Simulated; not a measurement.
# Pt, a composed functional: a self-consistent calculation at fixed positions

Program: an electronic-structure code (development build), plane waves with its own PAW datasets. The system is an isolated atom, molecule or cluster in a periodic box.

## Input

Lengths are in Å, energies in eV and positions fractional. Keys for the starting density, mixing and convergence are left out.

```yaml
crystal:
  lattice:
    - [11.005539, 0.0, 0.0]
    - [0.0, 9.50864, 0.0]
    - [0.0, 0.0, 11.863342]
  atoms:
    - { symbol: Pt, position: [0.615201, 0.035013, 0.124439] }
kpoints:
  mp_grid: { grid: [1, 1, 1], shift: [0.0, 0.0, 0.0] }
magnetization:
  spin_polarized: false
scf:
  occupations: { method: gaussian, width: 0.0426 }
  lower_state_search: "off"
hamiltonian:
  pseudopotentials: { kind: paw }
  xc: { exchange: { rpw86: 0.33, rpbe: 0.67 }, correlation: lyp }
basis:
  ecutwfc: 420
```

## Result

- Free energy: -12539.3564 eV per cell, -12539.3564 eV per atom (its zero depends on the PAW datasets)
- Energy extrapolated to zero smearing: -12539.3254 eV per cell
- Valence electrons: 18
- k-points at the start of the run: 1
- Spin: not polarised

Electrons near each atom are the smooth valence density's integral over a sphere (radii in Å: Pt 1.40). The spheres may overlap, only waves up to 11 Å⁻¹ are summed, and the values aren't ionic charges.

| Atom | Electrons |
|---|---|
| Pt 1 | 16.46 |

Long-wave Fourier components of the smooth valence density, as its integral over the cell times exp(-iG·r), in electrons:

| h k l | d, Å | Re | Im |
|---|---|---|---|
| 0 0 1 | 11.863 | 12.3 | -12.2 |
| 1 0 0 | 11.005 | -12.9 | 11.4 |
| 0 1 0 | 9.509 | 16.6 | -3.71 |
| 1 0 1 | 8.068 | -1.08 | 16.6 |
| 1 0 -1 | 8.068 | -16.6 | -0.96 |
| 0 1 1 | 7.420 | 8.84 | -13.8 |
| 0 1 -1 | 7.420 | 13.9 | 8.74 |
| 1 1 0 | 7.195 | -9.57 | 13.2 |
| 1 -1 0 | 7.195 | -14.3 | 7.87 |
| 1 1 1 | 6.152 | 2.43 | 15.6 |
| 1 1 -1 | 6.152 | -15.5 | 2.54 |
| 1 -1 1 | 6.152 | -4.43 | 15.1 |
| 1 -1 -1 | 6.152 | -15.2 | -4.33 |
| 0 0 2 | 5.932 | 0.11 | -15.6 |

This state isn't known to be the ground state.
